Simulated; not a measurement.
# As2Cs2H4O8, a composed functional: a self-consistent calculation at fixed positions

Program: an electronic-structure code (development build), plane waves with its own PAW datasets. The cell is strained, with displaced atoms. It was generated, and needn't be a real material.

## Input

Lengths are in Å, energies in eV and positions fractional. Keys for the starting density, mixing and convergence are left out.

```yaml
crystal:
  lattice:
    - [0.035672, 5.577585, 3.998838]
    - [-0.005228, -5.555761, 3.968049]
    - [5.749489, 0.010299, -3.961169]
  atoms:
    - { symbol: As, position: [0.998081, 0.999366, 0.000499] }
    - { symbol: As, position: [0.750597, 0.252127, 0.503477] }
    - { symbol: Cs, position: [0.483514, 0.48714, 0.00387] }
    - { symbol: Cs, position: [0.24243, 0.742621, 0.504478] }
    - { symbol: H, position: [0.006873, 0.657186, 0.933646] }
    - { symbol: H, position: [0.728585, 0.084508, 0.07518] }
    - { symbol: H, position: [0.835557, 0.969674, 0.582455] }
    - { symbol: H, position: [0.397465, 0.252239, 0.40976] }
    - { symbol: O, position: [0.217919, 0.266755, 0.23279] }
    - { symbol: O, position: [0.035851, 0.982291, 0.764557] }
    - { symbol: O, position: [0.730816, 0.27969, 0.26247] }
    - { symbol: O, position: [0.007876, 0.461737, 0.722306] }
    - { symbol: O, position: [0.026005, 0.782488, 0.048336] }
    - { symbol: O, position: [0.726702, 0.969694, 0.949246] }
    - { symbol: O, position: [0.725778, 0.980986, 0.443515] }
    - { symbol: O, position: [0.537896, 0.274213, 0.553779] }
kpoints:
  mp_grid: { grid: [3, 3, 3], shift: [0.0, 0.5, 0.0] }
magnetization:
  spin_polarized: false
scf:
  occupations: { method: fermi_dirac }
  lower_state_search: "off"
hamiltonian:
  pseudopotentials: { kind: paw }
  xc: { exchange: r2scan, correlation: pbe }
basis:
  ecutwfc: 500
```

## Result

- Free energy: -25713.7633 eV per cell, -1607.1102 eV per atom (its zero depends on the PAW datasets)
- Energy extrapolated to zero smearing: -25713.7633 eV per cell
- Valence electrons: 100
- k-points at the start of the run: 14
- Spin: not polarised

Electrons near each atom are the smooth valence density's integral over a sphere (radii in Å: As 1.40, Cs 1.40, H 0.66, O 0.95). The spheres may overlap, only waves up to 11 Å⁻¹ are summed, and the values aren't ionic charges.

| Atom | Electrons |
|---|---|
| As 1 | 16.60 |
| As 2 | 17.07 |
| Cs 3 | 6.70 |
| Cs 4 | 6.70 |
| H 5 | 1.28 |
| H 6 | 1.10 |
| H 7 | 0.87 |
| H 8 | 0.85 |
| O 9 | 5.79 |
| O 10 | 5.77 |
| O 11 | 5.79 |
| O 12 | 5.87 |
| O 13 | 6.10 |
| O 14 | 6.01 |
| O 15 | 5.95 |
| O 16 | 5.99 |

Long-wave Fourier components of the smooth valence density, as its integral over the cell times exp(-iG·r), in electrons:

| h k l | d, Å | Re | Im |
|---|---|---|---|
| 0 0 1 | 5.764 | -0.15 | 0.11 |
| 1 0 0 | 5.685 | 17.4 | 17.0 |
| 0 1 0 | 5.642 | 16.8 | -17.7 |
| 1 0 -1 | 5.634 | 16.2 | -18.0 |
| 0 1 -1 | 5.632 | 17.8 | 16.7 |
| 1 -1 0 | 5.566 | -0.29 | -0.15 |
| 1 -1 1 | 4.019 | 34.6 | -0.42 |
| 1 -1 -1 | 3.990 | 33.5 | 0.70 |
| 1 1 -1 | 3.983 | -0.84 | 0.62 |
| 1 0 1 | 3.323 | 16.5 | -2.47 |
| 0 1 1 | 3.306 | 3.03 | 17.2 |
| 0 1 -2 | 3.300 | 17.7 | -3.02 |
| 1 0 -2 | 3.292 | 2.71 | 17.5 |
| 1 1 0 | 3.289 | 27.9 | 18.6 |

This state isn't known to be the ground state.
